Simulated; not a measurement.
# Mg2Ti2O6, PBE: a self-consistent calculation at fixed positions

Program: an electronic-structure code (development build), plane waves with its own PAW datasets. The cell is strained, with displaced atoms. It was generated, and needn't be a real material.

## Input

Lengths are in Å, energies in eV and positions fractional. Keys for the starting density, mixing and convergence are left out.

```yaml
crystal:
  lattice:
    - [5.082148, -0.000966, -0.012109]
    - [-2.541911, 4.382521, 0.014178]
    - [-2.552452, 1.46976, 4.762999]
  atoms:
    - { symbol: Mg, position: [0.358433, 0.641841, 0.075694] }
    - { symbol: Mg, position: [0.644588, 0.346234, 0.935502] }
    - { symbol: Ti, position: [0.15924, 0.859483, 0.444466] }
    - { symbol: Ti, position: [0.854718, 0.142039, 0.555537] }
    - { symbol: O, position: [0.561677, 0.779386, 0.7394] }
    - { symbol: O, position: [0.220423, 0.047832, 0.736839] }
    - { symbol: O, position: [0.954039, 0.435705, 0.728747] }
    - { symbol: O, position: [0.439988, 0.232561, 0.246434] }
    - { symbol: O, position: [0.780051, 0.963005, 0.257477] }
    - { symbol: O, position: [0.045438, 0.565855, 0.26885] }
kpoints:
  mp_grid: { grid: [4, 4, 4], shift: [0.0, 0.0, 0.5] }
magnetization:
  spin_polarized: false
scf:
  occupations: { method: gaussian, width: 0.0114 }
  lower_state_search: "off"
hamiltonian:
  pseudopotentials: { kind: paw }
  xc: pbe
basis:
  ecutwfc: 420
```

## Result

- Free energy: -12266.0887 eV per cell, -1226.6089 eV per atom (its zero depends on the PAW datasets)
- Energy extrapolated to zero smearing: -12266.0887 eV per cell
- Valence electrons: 80
- k-points at the start of the run: 32
- Spin: not polarised

Electrons near each atom are the smooth valence density's integral over a sphere (radii in Å: Mg 1.40, Ti 1.40, O 0.95). The spheres may overlap, only waves up to 11 Å⁻¹ are summed, and the values aren't ionic charges.

| Atom | Electrons |
|---|---|
| Mg 1 | 9.43 |
| Mg 2 | 9.46 |
| Ti 3 | 11.92 |
| Ti 4 | 12.07 |
| O 5 | 5.76 |
| O 6 | 5.77 |
| O 7 | 5.75 |
| O 8 | 5.76 |
| O 9 | 5.76 |
| O 10 | 5.76 |

Long-wave Fourier components of the smooth valence density, as the integral over the cell of the density times exp(-iG·r), in electrons:

| h k l | d, Å | Re | Im |
|---|---|---|---|
| 0 0 1 | 4.754 | -4.81 | -0.58 |
| 1 -1 -1 | 4.209 | 3.06 | -0.54 |
| 1 0 0 | 4.198 | 2.48 | -0.27 |
| 0 1 0 | 4.184 | 3.58 | -0.80 |
| 1 0 -1 | 3.746 | -12.3 | 0.06 |
| 0 1 1 | 3.740 | -11.4 | -0.09 |
| 1 -1 0 | 3.733 | -11.6 | 0.52 |
| 1 -1 -2 | 2.777 | -20.6 | 0.22 |
| 1 0 1 | 2.766 | -21.4 | 1.03 |
| 0 1 -1 | 2.761 | -20.3 | -1.35 |
| 2 -1 -1 | 2.541 | 14.4 | -1.28 |
| 1 -2 -1 | 2.533 | 13.4 | -1.43 |
| 1 1 0 | 2.532 | 14.7 | 0.00 |
| 1 0 -2 | 2.395 | 0.52 | -0.32 |

This state isn't known to be the ground state.
